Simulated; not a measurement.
# Cs4Si2As4, PBE with spin-orbit coupling: a self-consistent calculation at fixed positions

Program: an electronic-structure code (development build), plane waves with its own PAW datasets. The cell is strained, with displaced atoms. It was generated, and needn't be a real material.

## Input

Lengths are in Å, energies in eV and positions fractional. Keys for the starting density, mixing and convergence are left out.

```yaml
crystal:
  lattice:
    - [-0.051949, 0.016072, 6.514344]
    - [7.335642, -3.851455, 3.189334]
    - [7.370086, 3.818104, -3.306057]
  atoms:
    - { symbol: Cs, position: [0.33355, 0.0192, 0.688414] }
    - { symbol: Cs, position: [0.653141, 0.984817, 0.311618] }
    - { symbol: Cs, position: [0.163998, 0.689181, 0.015576] }
    - { symbol: Cs, position: [0.864387, 0.290753, 0.997464] }
    - { symbol: Si, position: [0.216682, 0.505121, 0.485822] }
    - { symbol: Si, position: [0.743963, 0.505939, 0.489416] }
    - { symbol: As, position: [0.338831, 0.748377, 0.428032] }
    - { symbol: As, position: [0.655292, 0.24577, 0.559591] }
    - { symbol: As, position: [0.149011, 0.440463, 0.737517] }
    - { symbol: As, position: [0.836455, 0.558527, 0.246153] }
kpoints:
  mp_grid: { grid: [4, 3, 3], shift: [0.0, 0.5, 0.0] }
magnetization:
  noncollinear: true
  spin_orbit: true
scf:
  occupations: { method: fermi_dirac }
hamiltonian:
  pseudopotentials: { kind: paw_fr }
  xc: pbe
basis:
  ecutwfc: 420
```

## Result

- Free energy: -43401.2790 eV per cell, -4340.1279 eV per atom (its zero depends on the PAW datasets)
- Energy extrapolated to zero smearing: -43401.2779 eV per cell
- Valence electrons: 104
- k-points at the start of the run: 19
- Spin: spinor wavefunctions, with every site's spin moment under 0.01 μB

Electrons near each atom are the smooth valence density's integral over a sphere (radii in Å: Cs 1.40, Si 1.40, As 1.40). The spheres may overlap, only waves up to 11 Å⁻¹ are summed, and the values aren't ionic charges.

| Atom | Electrons |
|---|---|
| Cs 1 | 6.69 |
| Cs 2 | 6.69 |
| Cs 3 | 6.69 |
| Cs 4 | 6.69 |
| Si 5 | 3.38 |
| Si 6 | 3.37 |
| As 7 | 14.08 |
| As 8 | 14.02 |
| As 9 | 14.16 |
| As 10 | 14.19 |

Long-wave Fourier components of the smooth valence density, as its integral over the cell times exp(-iG·r), in electrons:

| h k l | d, Å | Re | Im |
|---|---|---|---|
| 0 1 1 | 7.352 | 20.7 | 1.50 |
| 0 1 0 | 6.824 | -22.3 | -0.32 |
| 0 0 1 | 6.799 | -23.7 | -2.06 |
| 1 0 -1 | 5.991 | 0.06 | -1.08 |
| 1 1 0 | 5.921 | -0.59 | -0.72 |
| 1 0 0 | 4.981 | 1.23 | -0.42 |
| 1 1 -1 | 4.957 | 2.32 | -0.08 |
| 1 -1 -1 | 4.153 | 22.0 | -0.04 |
| 0 2 1 | 4.141 | -7.97 | 0.03 |
| 1 0 -2 | 4.128 | -19.8 | 2.46 |
| 0 1 2 | 4.124 | -8.89 | 0.31 |
| 1 1 1 | 4.095 | -21.2 | -3.19 |
| 1 2 0 | 4.093 | 21.2 | 1.51 |
| 1 -1 -2 | 3.947 | -0.19 | 1.18 |

This state isn't known to be the ground state.
